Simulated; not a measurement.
# Li2Ag2Sr, PBE: a self-consistent calculation at fixed positions

Program: an electronic-structure code (development build), plane waves with its own PAW datasets. The cell is a known structure type with other elements put in, at an estimated volume. It was generated, and needn't be a real material.

## Input

Lengths are in Å, energies in eV and positions fractional. Keys for the starting density, mixing and convergence are left out.

```yaml
crystal:
  lattice:
    - [0.0, 4.261037, 0.0]
    - [4.261037, 0.0, 0.0]
    - [2.130518, 2.130518, -5.097679]
  atoms:
    - { symbol: Li, position: [0.389, 0.389, 0.222] }
    - { symbol: Li, position: [0.611, 0.611, 0.778] }
    - { symbol: Ag, position: [0.75, 0.25, 0.5] }
    - { symbol: Ag, position: [0.25, 0.75, 0.5] }
    - { symbol: Sr, position: [0.0, 0.0, 0.0] }
kpoints:
  mp_grid: { grid: [5, 5, 4], shift: [0.5, 0.5, 0.5] }
magnetization:
  spin_polarized: false
scf:
  occupations: { method: fermi_dirac }
  lower_state_search: "off"
hamiltonian:
  pseudopotentials: { kind: paw }
  xc: pbe
basis:
  ecutwfc: 420
```

## Result

- Free energy: -19134.7768 eV per cell, -3826.9554 eV per atom (its zero depends on the PAW datasets)
- Energy extrapolated to zero smearing: -19134.7430 eV per cell
- Valence electrons: 54
- k-points at the start of the run: 30
- Spin: not polarised

Electrons near each atom are the smooth valence density's integral over a sphere (radii in Å: Li 1.40, Ag 1.40, Sr 1.40). The spheres may overlap, only waves up to 11 Å⁻¹ are summed, and the values aren't ionic charges.

| Atom | Electrons |
|---|---|
| Li 1 | 3.04 |
| Li 2 | 3.04 |
| Ag 3 | 18.13 |
| Ag 4 | 18.13 |
| Sr 5 | 8.10 |

Long-wave Fourier components of the smooth valence density, as its integral over the cell times exp(-iG·r), in electrons:

| h k l | d, Å | Re | Im |
|---|---|---|---|
| 0 0 1 | 5.098 | -24.6 | 0.00 |
| 0 1 1 | 3.932 | 2.74 | 0.00 |
| 1 0 1 | 3.932 | 2.74 | 0.00 |
| 0 1 0 | 3.932 | 2.74 | 0.00 |
| 1 0 0 | 3.932 | 2.74 | 0.00 |
| 1 1 1 | 3.013 | -17.0 | 0.00 |
| 1 -1 0 | 3.013 | -16.9 | 0.00 |
| 0 1 2 | 2.657 | 5.69 | 0.00 |
| 0 1 -1 | 2.657 | 5.69 | 0.00 |
| 1 0 2 | 2.657 | 5.69 | 0.00 |
| 1 0 -1 | 2.657 | 5.69 | 0.00 |
| 1 1 0 | 2.594 | 26.7 | 0.00 |
| 1 1 2 | 2.594 | 26.7 | 0.00 |
| 1 -1 1 | 2.594 | 26.7 | 0.00 |

This state isn't known to be the ground state.
